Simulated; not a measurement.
# C3B6Ca7, RPBE: a self-consistent calculation at fixed positions

Program: an electronic-structure code (development build), plane waves with its own PAW datasets. The cell is a known structure type with other elements put in, at an estimated volume. It was generated, and needn't be a real material.

## Input

Lengths are in Å, energies in eV and positions fractional. Keys for the starting density, mixing and convergence are left out.

```yaml
crystal:
  lattice:
    - [3.54539, 0.0, 0.0]
    - [1.772695, -18.75637, 0.0]
    - [0.0, 0.0, -3.668355]
  atoms:
    - { symbol: C, position: [0.0657, 0.8686, 0.0] }
    - { symbol: C, position: [0.9343, 0.1314, 0.0] }
    - { symbol: B, position: [0.1814, 0.6372, 0.5] }
    - { symbol: B, position: [0.8186, 0.3628, 0.5] }
    - { symbol: Ca, position: [0.56736, 0.86528, 0.5] }
    - { symbol: Ca, position: [0.43264, 0.13472, 0.5] }
    - { symbol: B, position: [0.7634, 0.4732, 0.5] }
    - { symbol: B, position: [0.2366, 0.5268, 0.5] }
    - { symbol: B, position: [0.652, 0.696, 0.5] }
    - { symbol: B, position: [0.348, 0.304, 0.5] }
    - { symbol: Ca, position: [0.0, 0.0, 0.0] }
    - { symbol: Ca, position: [0.70942, 0.58116, 0.0] }
    - { symbol: Ca, position: [0.29058, 0.41884, 0.0] }
    - { symbol: Ca, position: [0.1305, 0.739, 0.0] }
    - { symbol: Ca, position: [0.8695, 0.261, 0.0] }
    - { symbol: C, position: [0.5, 0.0, 0.5] }
kpoints:
  mp_grid: { grid: [5, 1, 5], shift: [0.0, 0.0, 0.0] }
magnetization:
  spin_polarized: false
scf:
  occupations: { method: fermi_dirac }
  lower_state_search: "off"
hamiltonian:
  pseudopotentials: { kind: paw }
  xc: rpbe
basis:
  ecutwfc: 420
```

## Result

- Free energy: -14437.2873 eV per cell, -902.3305 eV per atom (its zero depends on the PAW datasets)
- Energy extrapolated to zero smearing: -14437.0131 eV per cell
- Valence electrons: 100
- k-points at the start of the run: 9
- Spin: not polarised

Electrons near each atom are the smooth valence density's integral over a sphere (radii in Å: C 1.06, B 1.15, Ca 1.40). The spheres may overlap, only waves up to 11 Å⁻¹ are summed, and the values aren't ionic charges.

| Atom | Electrons |
|---|---|
| C 1 | 3.45 |
| C 2 | 3.45 |
| B 3 | 2.61 |
| B 4 | 2.61 |
| Ca 5 | 8.64 |
| Ca 6 | 8.64 |
| B 7 | 2.63 |
| B 8 | 2.63 |
| B 9 | 2.55 |
| B 10 | 2.55 |
| Ca 11 | 8.70 |
| Ca 12 | 8.65 |
| Ca 13 | 8.65 |
| Ca 14 | 8.69 |
| Ca 15 | 8.69 |
| C 16 | 3.39 |

Long-wave Fourier components of the smooth valence density, as its integral over the cell times exp(-iG·r), in electrons:

| h k l | d, Å | Re | Im |
|---|---|---|---|
| 0 1 0 | 18.756 | 2.07 | 0.00 |
| 0 2 0 | 9.378 | 1.67 | 0.00 |
| 0 3 0 | 6.252 | -0.56 | 0.00 |
| 0 4 0 | 4.689 | -2.51 | 0.00 |
| 0 5 0 | 3.751 | 1.91 | 0.00 |
| 0 0 1 | 3.668 | 11.8 | 0.00 |
| 0 1 1 | 3.600 | -6.31 | 0.00 |
| 0 1 -1 | 3.600 | -6.31 | 0.00 |
| 1 0 0 | 3.530 | 2.33 | 0.00 |
| 1 1 0 | 3.530 | 2.33 | 0.00 |
| 0 2 1 | 3.416 | -1.11 | 0.00 |
| 0 2 -1 | 3.416 | -1.11 | 0.00 |
| 1 2 0 | 3.411 | -0.16 | 0.00 |
| 1 -1 0 | 3.411 | -0.15 | 0.00 |

This state isn't known to be the ground state.
